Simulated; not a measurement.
# S4Cs4Mn2, a composed functional: a self-consistent calculation at fixed positions

Program: an electronic-structure code (development build), plane waves with its own PAW datasets. The cell is a known structure type with other elements put in, at an estimated volume. It was generated, and needn't be a real material.

## Input

Lengths are in Å, energies in eV and positions fractional. Keys for the starting density, mixing and convergence are left out.

```yaml
crystal:
  lattice:
    - [0.0, 0.0, 6.35641469]
    - [7.18845404, 0.0, 0.0]
    - [3.59422652, 6.63409776, -3.17820784]
  atoms:
    - { symbol: S, position: [0.8996, 0.2877, 0.7992] }
    - { symbol: S, position: [0.1004, 0.7123, 0.2008] }
    - { symbol: S, position: [0.6004, 0.0869, 0.2008] }
    - { symbol: S, position: [0.3996, 0.9131, 0.7992] }
    - { symbol: Cs, position: [0.14885, 0.19605, 0.2977] }
    - { symbol: Cs, position: [0.85115, 0.80395, 0.7023] }
    - { symbol: Cs, position: [0.35115, 0.49375, 0.7023] }
    - { symbol: Cs, position: [0.64885, 0.50625, 0.2977] }
    - { symbol: Mn, position: [0.25, 0.0, 0.0] }
    - { symbol: Mn, position: [0.75, 0.0, 0.0] }
kpoints:
  mp_grid: { grid: [3, 3, 3], shift: [0.0, 0.0, 0.0] }
magnetization:
  spin_polarized: false
scf:
  occupations: { method: fermi_dirac }
  lower_state_search: "off"
hamiltonian:
  pseudopotentials: { kind: paw }
  xc: { exchange: { pbe: 0.44, rpw86: 0.56 }, correlation: lyp }
basis:
  ecutwfc: 420
```

## Result

- Free energy: -34264.5255 eV per cell, -3426.4526 eV per atom (its zero depends on the PAW datasets)
- Energy extrapolated to zero smearing: -34264.2914 eV per cell
- Valence electrons: 90
- k-points at the start of the run: 8
- Spin: not polarised

Electrons near each atom are the smooth valence density's integral over a sphere (radii in Å: S 1.32, Cs 1.40, Mn 1.40). The spheres may overlap, only waves up to 11 Å⁻¹ are summed, and the values aren't ionic charges.

| Atom | Electrons |
|---|---|
| S 1 | 5.32 |
| S 2 | 5.32 |
| S 3 | 5.32 |
| S 4 | 5.32 |
| Cs 5 | 6.70 |
| Cs 6 | 6.70 |
| Cs 7 | 6.70 |
| Cs 8 | 6.70 |
| Mn 9 | 14.25 |
| Mn 10 | 14.25 |

Long-wave Fourier components of the smooth valence density, as its integral over the cell times exp(-iG·r), in electrons:

| h k l | d, Å | Re | Im |
|---|---|---|---|
| 0 0 1 | 6.634 | 25.7 | 0.00 |
| 0 1 0 | 6.320 | 24.6 | 0.00 |
| 0 1 1 | 6.320 | 24.6 | 0.00 |
| 1 -1 0 | 3.868 | 0.78 | 0.00 |
| 1 1 1 | 3.868 | -0.78 | 0.00 |
| 1 1 -1 | 3.868 | 0.78 | 0.00 |
| 1 -1 -2 | 3.868 | -0.78 | 0.00 |
| 0 1 2 | 3.767 | 30.6 | 0.00 |
| 0 1 -1 | 3.767 | 30.6 | 0.00 |
| 0 2 1 | 3.594 | 6.88 | 0.00 |
| 0 0 2 | 3.317 | -0.30 | 0.00 |
| 2 0 -1 | 3.178 | 3.70 | 0.00 |
| 0 2 0 | 3.160 | 20.1 | 0.00 |
| 0 2 2 | 3.160 | 20.1 | 0.00 |

This state isn't known to be the ground state.
